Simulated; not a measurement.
# Ca4Si4Mg4, PBE: a self-consistent calculation at fixed positions

Program: an electronic-structure code (development build), plane waves with its own PAW datasets. The cell matches entry 4000953 of the Crystallography Open Database, at 1.045 times its volume per atom.

## Input

Lengths are in Å, energies in eV and positions fractional. Keys for the starting density, mixing and convergence are left out.

```yaml
crystal:
  lattice:
    - [7.55014, 0.0, 0.0]
    - [0.0, 4.474683, 0.0]
    - [0.0, 0.0, 8.413622]
  atoms:
    - { symbol: Ca, position: [0.01955, 0.25, 0.68067] }
    - { symbol: Ca, position: [0.48045, 0.75, 0.18067] }
    - { symbol: Ca, position: [0.51955, 0.25, 0.81933] }
    - { symbol: Ca, position: [0.98045, 0.75, 0.31933] }
    - { symbol: Si, position: [0.27059, 0.25, 0.3856] }
    - { symbol: Si, position: [0.22941, 0.75, 0.8856] }
    - { symbol: Si, position: [0.77059, 0.25, 0.1144] }
    - { symbol: Si, position: [0.72941, 0.75, 0.6144] }
    - { symbol: Mg, position: [0.14414, 0.25, 0.06382] }
    - { symbol: Mg, position: [0.35586, 0.75, 0.56382] }
    - { symbol: Mg, position: [0.64414, 0.25, 0.43618] }
    - { symbol: Mg, position: [0.85586, 0.75, 0.93618] }
kpoints:
  mp_grid: { grid: [3, 4, 2], shift: [0.5, 0.0, 0.0] }
magnetization:
  spin_polarized: false
scf:
  occupations: { method: fermi_dirac }
  lower_state_search: "off"
hamiltonian:
  pseudopotentials: { kind: paw }
  xc: pbe
basis:
  ecutwfc: 420
```

## Result

- Free energy: -17511.0811 eV per cell, -1459.2568 eV per atom (its zero depends on the PAW datasets)
- Energy extrapolated to zero smearing: -17511.0516 eV per cell
- Valence electrons: 96
- k-points at the start of the run: 12
- Spin: not polarised

Electrons near each atom are the smooth valence density's integral over a sphere (radii in Å: Ca 1.40, Si 1.40, Mg 1.40). The spheres may overlap, only waves up to 11 Å⁻¹ are summed, and the values aren't ionic charges.

| Atom | Electrons |
|---|---|
| Ca 1 | 8.42 |
| Ca 2 | 8.42 |
| Ca 3 | 8.42 |
| Ca 4 | 8.42 |
| Si 5 | 3.19 |
| Si 6 | 3.19 |
| Si 7 | 3.19 |
| Si 8 | 3.19 |
| Mg 9 | 8.95 |
| Mg 10 | 8.95 |
| Mg 11 | 8.95 |
| Mg 12 | 8.95 |

Long-wave Fourier components of the smooth valence density, as its integral over the cell times exp(-iG·r), in electrons:

| h k l | d, Å | Re | Im |
|---|---|---|---|
| 1 0 1 | 5.619 | 7.51 | 0.00 |
| 1 0 -1 | 5.619 | 7.51 | 0.00 |
| 0 0 2 | 4.207 | 5.54 | 0.00 |
| 0 1 1 | 3.951 | 6.88 | 0.00 |
| 0 1 -1 | 3.951 | -6.88 | 0.00 |
| 2 0 0 | 3.775 | 10.9 | 0.00 |
| 1 0 2 | 3.675 | -12.6 | 0.00 |
| 1 0 -2 | 3.675 | 12.6 | 0.00 |
| 1 1 1 | 3.500 | -15.7 | 0.00 |
| 1 1 -1 | 3.500 | -15.7 | 0.00 |
| 1 -1 1 | 3.500 | 15.7 | 0.00 |
| 1 -1 -1 | 3.500 | 15.7 | 0.00 |
| 2 0 1 | 3.444 | -4.73 | 0.00 |
| 2 0 -1 | 3.444 | 4.73 | 0.00 |

This state isn't known to be the ground state.
